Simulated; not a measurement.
# PbMnO3, PBE with spin-orbit coupling: a self-consistent calculation at fixed positions

Program: an electronic-structure code (development build), plane waves with its own PAW datasets. The cell is a known structure type with other elements put in, at an estimated volume. It was generated, and needn't be a real material.

## Input

Lengths are in Å, energies in eV and positions fractional. Keys for the starting density, mixing and convergence are left out.

```yaml
crystal:
  lattice:
    - [3.86440166, 0.0, 0.0]
    - [0.0, 3.86440166, 0.0]
    - [0.0, 0.0, 3.9964275]
  atoms:
    - { symbol: Pb, position: [0.0, 0.0, 0.0] }
    - { symbol: Mn, position: [0.5, 0.5, 0.5284], spin: 4.5, spin_axis: [0.0, 0.0, 1.0] }
    - { symbol: O, position: [0.5, 0.5, 0.084] }
    - { symbol: O, position: [0.5, 0.0, 0.582] }
    - { symbol: O, position: [0.0, 0.5, 0.582] }
kpoints:
  mp_grid: { grid: [5, 5, 5], shift: [0.5, 0.5, 0.0] }
magnetization:
  noncollinear: true
  spin_orbit: true
scf:
  occupations: { method: fermi_dirac }
hamiltonian:
  pseudopotentials: { kind: paw_fr }
  xc: pbe
basis:
  ecutwfc: 420
```

## Result

- Free energy: -17545.5577 eV per cell, -3509.1115 eV per atom (its zero depends on the PAW datasets)
- Energy extrapolated to zero smearing: -17545.5368 eV per cell
- Valence electrons: 47
- k-points at the start of the run: 20
- Spin: spinor wavefunctions
- Total spin moment of the cell: about (0.0, 0.0, 3.0) μB

Electrons near each atom are the smooth valence density's integral over a sphere (radii in Å: Pb 1.40, Mn 1.40, O 0.95). The spheres may overlap, only waves up to 11 Å⁻¹ are summed, and the values aren't ionic charges. The spin moments are the program's own, under a smooth weight round each atom that overlaps its neighbours', so an atom can show some of a neighbour's spin and they needn't add up to the total.

| Atom | Electrons | Spin moment (x, y, z), μB |
|---|---|---|
| Pb 1 | 11.84 | 0.00, 0.00, 0.01 |
| Mn 2 | 15.49 | 0.00, 0.00, 2.56 |
| O 3 | 5.65 | 0.00, 0.00, 0.36 |
| O 4 | 5.65 | 0.00, 0.00, 0.28 |
| O 5 | 5.65 | 0.00, 0.00, 0.28 |

Long-wave Fourier components of the smooth valence density, as the integral over the cell of the density times exp(-iG·r), in electrons:

| h k l | d, Å | Re | Im |
|---|---|---|---|
| 0 0 1 | 3.996 | -6.61 | 4.49 |
| 0 1 0 | 3.864 | -7.38 | 0.00 |
| 1 0 0 | 3.864 | -7.38 | 0.00 |
| 0 1 1 | 2.778 | 12.8 | 0.42 |
| 0 1 -1 | 2.778 | 12.8 | -0.42 |
| 1 0 1 | 2.778 | 12.8 | 0.42 |
| 1 0 -1 | 2.778 | 12.8 | -0.42 |
| 1 1 0 | 2.732 | 12.1 | 0.00 |
| 1 -1 0 | 2.732 | 12.1 | 0.00 |
| 1 1 1 | 2.256 | 6.13 | -3.80 |
| 1 1 -1 | 2.256 | 6.13 | 3.80 |
| 1 -1 1 | 2.256 | 6.13 | -3.80 |
| 1 -1 -1 | 2.256 | 6.13 | 3.80 |
| 0 0 2 | 1.998 | 15.8 | -10.4 |

This state isn't known to be the ground state.
